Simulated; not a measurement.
# BiN2Cl2, a composed functional: a self-consistent calculation at fixed positions

Program: an electronic-structure code (development build), plane waves with its own PAW datasets. The cell is a known structure type with other elements put in, at an estimated volume. It was generated, and needn't be a real material.

## Input

Lengths are in Å, energies in eV and positions fractional. Keys for the starting density, mixing and convergence are left out.

```yaml
crystal:
  lattice:
    - [4.166025, 4.222447, 0.0]
    - [4.166025, -4.222447, 0.0]
    - [0.0, 0.0, -4.033867]
  atoms:
    - { symbol: Bi, position: [0.0, 0.0, 0.0] }
    - { symbol: "N", position: [0.25, 0.75, 0.0] }
    - { symbol: "N", position: [0.75, 0.25, 0.0] }
    - { symbol: Cl, position: [0.226, 0.226, 0.5] }
    - { symbol: Cl, position: [0.774, 0.774, 0.5] }
kpoints:
  mp_grid: { grid: [3, 3, 5], shift: [0.0, 0.0, 0.5] }
magnetization:
  spin_polarized: false
scf:
  occupations: { method: cold, width: 0.032 }
  lower_state_search: "off"
hamiltonian:
  pseudopotentials: { kind: paw }
  xc: { exchange: r2scan, correlation: pbe }
basis:
  ecutwfc: 500
```

## Result

- Free energy: -15336.8992 eV per cell, -3067.3798 eV per atom (its zero depends on the PAW datasets)
- Energy extrapolated to zero smearing: -15336.9002 eV per cell
- Valence electrons: 39
- k-points at the start of the run: 12
- Spin: not polarised

Electrons near each atom are the smooth valence density's integral over a sphere (radii in Å: Bi 1.40, N 1.02, Cl 1.28). The spheres may overlap, only waves up to 11 Å⁻¹ are summed, and the values aren't ionic charges.

| Atom | Electrons |
|---|---|
| Bi 1 | 12.74 |
| N 2 | 4.31 |
| N 3 | 4.31 |
| Cl 4 | 6.16 |
| Cl 5 | 6.16 |

Long-wave Fourier components of the smooth valence density, as its integral over the cell times exp(-iG·r), in electrons:

| h k l | d, Å | Re | Im |
|---|---|---|---|
| 0 1 0 | 5.931 | 13.8 | 0.00 |
| 1 0 0 | 5.931 | 13.8 | 0.00 |
| 1 -1 0 | 4.222 | 11.9 | 0.00 |
| 1 1 0 | 4.166 | 8.82 | 0.00 |
| 0 0 1 | 4.034 | 8.18 | 0.00 |
| 0 1 1 | 3.336 | 7.38 | 0.00 |
| 0 1 -1 | 3.336 | 7.38 | 0.00 |
| 1 0 1 | 3.336 | 7.38 | 0.00 |
| 1 0 -1 | 3.336 | 7.38 | 0.00 |
| 0 2 0 | 2.966 | -5.17 | 0.00 |
| 2 0 0 | 2.966 | -5.17 | 0.00 |
| 1 -1 1 | 2.917 | -5.48 | 0.00 |
| 1 -1 -1 | 2.917 | -5.48 | 0.00 |
| 1 1 1 | 2.898 | 20.2 | 0.00 |

This state isn't known to be the ground state.
